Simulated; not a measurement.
# Cl8Ga4V2, a composed functional: a self-consistent calculation at fixed positions

Program: an electronic-structure code (development build), plane waves with its own PAW datasets. The cell is a known structure type with other elements put in, at an estimated volume. It was generated, and needn't be a real material.

## Input

Lengths are in Å, energies in eV and positions fractional. Keys for the starting density, mixing and convergence are left out.

```yaml
crystal:
  lattice:
    - [0.0, 5.37194495, 5.37194495]
    - [5.37194495, 0.0, 5.37194495]
    - [5.37194495, 5.37194495, 0.0]
  atoms:
    - { symbol: Cl, position: [0.25286, 0.25286, 0.25286] }
    - { symbol: Cl, position: [0.25858, 0.74714, 0.74714] }
    - { symbol: Cl, position: [0.25286, 0.25286, 0.74142] }
    - { symbol: Cl, position: [0.74714, 0.25858, 0.74714] }
    - { symbol: Cl, position: [0.74142, 0.25286, 0.25286] }
    - { symbol: Cl, position: [0.74714, 0.74714, 0.74714] }
    - { symbol: Cl, position: [0.25286, 0.74142, 0.25286] }
    - { symbol: Cl, position: [0.74714, 0.74714, 0.25858] }
    - { symbol: Ga, position: [0.5, 0.5, 0.5] }
    - { symbol: Ga, position: [0.0, 0.5, 0.5] }
    - { symbol: Ga, position: [0.5, 0.5, 0.0] }
    - { symbol: Ga, position: [0.5, 0.0, 0.5] }
    - { symbol: V, position: [0.125, 0.125, 0.125] }
    - { symbol: V, position: [0.875, 0.875, 0.875] }
kpoints:
  mp_grid: { grid: [3, 3, 3], shift: [0.0, 0.0, 0.0] }
magnetization:
  spin_polarized: false
scf:
  occupations: { method: fermi_dirac, width: 0.0809 }
  lower_state_search: "off"
hamiltonian:
  pseudopotentials: { kind: paw }
  xc: { exchange: r2scan, correlation: pbesol }
basis:
  ecutwfc: 500
```

## Result

- Free energy: -29722.1262 eV per cell, -2123.0090 eV per atom (its zero depends on the PAW datasets)
- Energy extrapolated to zero smearing: -29721.9906 eV per cell
- Valence electrons: 134
- k-points at the start of the run: 4
- Spin: not polarised

Electrons near each atom are the smooth valence density's integral over a sphere (radii in Å: Cl 1.28, Ga 1.40, V 1.40). The spheres may overlap, only waves up to 11 Å⁻¹ are summed, and the values aren't ionic charges.

| Atom | Electrons |
|---|---|
| Cl 1 | 6.32 |
| Cl 2 | 6.32 |
| Cl 3 | 6.32 |
| Cl 4 | 6.32 |
| Cl 5 | 6.32 |
| Cl 6 | 6.32 |
| Cl 7 | 6.32 |
| Cl 8 | 6.32 |
| Ga 9 | 11.80 |
| Ga 10 | 11.80 |
| Ga 11 | 11.80 |
| Ga 12 | 11.80 |
| V 13 | 12.02 |
| V 14 | 12.02 |

Long-wave Fourier components of the smooth valence density, as its integral over the cell times exp(-iG·r), in electrons:

| h k l | d, Å | Re | Im |
|---|---|---|---|
| 0 1 0 | 6.203 | -8.45 | 0.00 |
| 1 0 0 | 6.203 | -8.45 | 0.00 |
| 1 1 1 | 6.203 | 8.45 | 0.00 |
| 0 0 1 | 6.203 | -8.45 | 0.00 |
| 1 2 1 | 3.799 | -19.1 | 0.00 |
| 1 -1 0 | 3.799 | 19.1 | 0.00 |
| 2 1 1 | 3.799 | -19.1 | 0.00 |
| 0 1 -1 | 3.799 | 19.1 | 0.00 |
| 1 0 -1 | 3.799 | 19.1 | 0.00 |
| 1 1 2 | 3.799 | -19.1 | 0.00 |
| 0 2 1 | 3.239 | -31.1 | 0.00 |
| 1 2 0 | 3.239 | -31.1 | 0.00 |
| 1 2 2 | 3.239 | -31.1 | 0.00 |
| 1 -1 1 | 3.239 | 31.1 | 0.00 |

This state isn't known to be the ground state.
